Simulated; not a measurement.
# Pd3Gd3Mg3, PBE: a self-consistent calculation at fixed positions

Program: an electronic-structure code (development build), plane waves with its own PAW datasets. The cell is a slab in vacuum. It was generated, and needn't be a real material.

## Input

Lengths are in Å, energies in eV and positions fractional. Keys for the starting density, mixing and convergence are left out.

```yaml
crystal:
  lattice:
    - [7.360954, 0.0, 0.0]
    - [-0.151823, 4.025101, 0.0]
    - [0.0, 0.0, 19.094395]
  atoms:
    - { symbol: Pd, position: [0.550445, 0.596075, 0.061478], spin: 1.0 }
    - { symbol: Pd, position: [0.018752, 0.439989, 0.18231], spin: 1.0 }
    - { symbol: Gd, position: [0.871599, 0.934125, 0.096736], spin: 7.0 }
    - { symbol: Gd, position: [0.356269, 0.989067, 0.148166], spin: -7.0 }
    - { symbol: Gd, position: [0.917056, 0.983988, 0.296478], spin: -7.0 }
    - { symbol: Pd, position: [0.503662, 0.979601, 0.291373], spin: 1.0 }
    - { symbol: Mg, position: [0.70272, 0.533156, 0.216323] }
    - { symbol: Mg, position: [0.173724, 0.507349, 0.043215] }
    - { symbol: Mg, position: [0.302359, 0.483201, 0.282565] }
kpoints:
  mp_grid: { grid: [3, 5, 1], shift: [0.0, 0.0, 0.0] }
magnetization:
  spin_polarized: true
scf:
  occupations: { method: fermi_dirac }
hamiltonian:
  pseudopotentials: { kind: paw }
  xc: pbe
basis:
  ecutwfc: 420
```

## Result

- Free energy: -54687.3093 eV per cell, -6076.3677 eV per atom (its zero depends on the PAW datasets)
- Energy extrapolated to zero smearing: -54687.1509 eV per cell
- Valence electrons: 138
- k-points at the start of the run: 8
- Spin: collinear
- Total spin moment of the cell: about -7.2 μB

Electrons near each atom are the smooth valence density's integral over a sphere (radii in Å: Pd 1.40, Gd 1.40, Mg 1.40). The spheres may overlap, only waves up to 11 Å⁻¹ are summed, and the values aren't ionic charges. The spin moments are the program's own, from other spheres that don't overlap.

| Atom | Electrons | Spin moment, μB |
|---|---|---|
| Pd 1 | 17.23 | 0.01 |
| Pd 2 | 17.43 | -0.01 |
| Gd 3 | 15.79 | 6.92 |
| Gd 4 | 15.73 | -6.90 |
| Gd 5 | 15.72 | -6.92 |
| Pd 6 | 17.30 | 0.01 |
| Mg 7 | 9.20 | -0.01 |
| Mg 8 | 8.94 | 0.01 |
| Mg 9 | 9.11 | 0.00 |

Long-wave Fourier components of the smooth valence density, as its integral over the cell times exp(-iG·r), in electrons:

| h k l | d, Å | Re | Im |
|---|---|---|---|
| 0 0 1 | 19.094 | 48.8 | -103 |
| 0 0 2 | 9.547 | -36.3 | -44.1 |
| 1 0 0 | 7.356 | -2.54 | 2.45 |
| 1 0 1 | 6.864 | 2.34 | -0.76 |
| 1 0 -1 | 6.864 | -2.70 | -0.48 |
| 0 0 3 | 6.365 | 1.68 | -0.77 |
| 1 0 2 | 5.827 | -4.28 | -6.72 |
| 1 0 -2 | 5.827 | -3.11 | 3.82 |
| 1 0 3 | 4.813 | -12.7 | 3.53 |
| 1 0 -3 | 4.813 | -13.8 | 1.19 |
| 0 0 4 | 4.774 | 4.61 | -34.7 |
| 0 1 0 | 4.025 | 2.82 | 13.1 |
| 1 0 4 | 4.004 | -0.46 | 16.7 |
| 1 0 -4 | 4.004 | -12.6 | -14.7 |

This state isn't known to be the ground state.
